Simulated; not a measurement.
# Cu4Al2Ti2, PBE: a self-consistent calculation at fixed positions

Program: an electronic-structure code (development build), plane waves with its own PAW datasets. The cell is a crystal's, with a point defect. It was generated, and needn't be a real material.

## Input

Lengths are in Å, energies in eV and positions fractional. Keys for the starting density, mixing and convergence are left out.

```yaml
crystal:
  lattice:
    - [-6.106719, 2.987321, 3.078496]
    - [3.044415, -0.016276, 3.076883]
    - [3.065885, 3.050119, -0.037746]
  atoms:
    - { symbol: Cu, position: [0.013504, 0.038634, 0.985287], spin: 1, spin_axis: [0.7089, 0.70525, -0.00873] }
    - { symbol: Al, position: [0.483526, 0.502842, 0.484043] }
    - { symbol: Ti, position: [0.250233, 0.746182, 0.75011], spin: -1, spin_axis: [0.7089, 0.70525, -0.00873] }
    - { symbol: Ti, position: [0.78262, 0.253899, 0.246539], spin: 1, spin_axis: [0.7089, 0.70525, -0.00873] }
    - { symbol: Cu, position: [0.146814, 0.425101, 0.377153], spin: -1, spin_axis: [0.7089, 0.70525, -0.00873] }
    - { symbol: Cu, position: [0.626367, 0.860225, 0.853995], spin: 1, spin_axis: [0.7089, 0.70525, -0.00873] }
    - { symbol: Al, position: [0.370175, 0.143717, 0.099069] }
    - { symbol: Cu, position: [0.875991, 0.659291, 0.625307], spin: -1, spin_axis: [0.7089, 0.70525, -0.00873] }
kpoints:
  mp_grid: { grid: [3, 5, 5], shift: [0.0, 0.5, 0.5] }
magnetization:
  noncollinear: true
  spin_orbit: false
scf:
  occupations: { method: cold, width: 0.0148 }
hamiltonian:
  pseudopotentials: { kind: paw }
  xc: pbe
basis:
  ecutwfc: 420
```

## Result

- Free energy: -32575.8050 eV per cell, -4071.9756 eV per atom (its zero depends on the PAW datasets)
- Energy extrapolated to zero smearing: -32575.8050 eV per cell
- Valence electrons: 106
- k-points at the start of the run: 38
- Spin: spinor wavefunctions
- Total spin moment of the cell: about (0.1, 0.1, 0.0) μB

Electrons near each atom are the smooth valence density's integral over a sphere (radii in Å: Cu 1.40, Al 1.40, Ti 1.40). The spheres may overlap, only waves up to 11 Å⁻¹ are summed, and the values aren't ionic charges. The spin moments are the program's own, under a smooth weight round each atom that overlaps its neighbours', so an atom can show some of a neighbour's spin and they needn't add up to the total.

| Atom | Electrons | Spin moment (x, y, z), μB |
|---|---|---|
| Cu 1 | 18.61 | 0.01, 0.01, 0.00 |
| Al 2 | 2.28 | 0.00, 0.00, 0.00 |
| Ti 3 | 11.03 | 0.03, 0.03, 0.00 |
| Ti 4 | 10.81 | 0.06, 0.06, 0.00 |
| Cu 5 | 18.86 | 0.01, 0.01, 0.00 |
| Cu 6 | 18.62 | 0.01, 0.01, 0.00 |
| Al 7 | 2.41 | 0.01, 0.01, 0.00 |
| Cu 8 | 18.67 | 0.00, 0.00, 0.00 |

Long-wave Fourier components of the smooth valence density, as the integral over the cell of the density times exp(-iG·r), in electrons:

| h k l | d, Å | Re | Im |
|---|---|---|---|
| 1 0 0 | 7.020 | 27.4 | 7.47 |
| 0 1 0 | 3.723 | 2.02 | 13.8 |
| 0 0 1 | 3.699 | 2.91 | 13.6 |
| 1 -1 -1 | 3.680 | 5.34 | 4.26 |
| 1 0 -1 | 3.571 | 3.97 | 13.5 |
| 1 -1 0 | 3.538 | 2.27 | 19.0 |
| 0 1 1 | 3.513 | -1.81 | 11.3 |
| 2 0 0 | 3.510 | -3.78 | -13.1 |
| 1 1 0 | 3.086 | -13.7 | 2.30 |
| 2 -1 -1 | 3.054 | -14.5 | -3.63 |
| 1 0 1 | 3.038 | -14.5 | -0.77 |
| 2 0 -1 | 2.836 | 20.9 | -14.2 |
| 2 -1 0 | 2.792 | 21.3 | -4.53 |
| 1 1 1 | 2.786 | 24.7 | -22.3 |

This state isn't known to be the ground state.
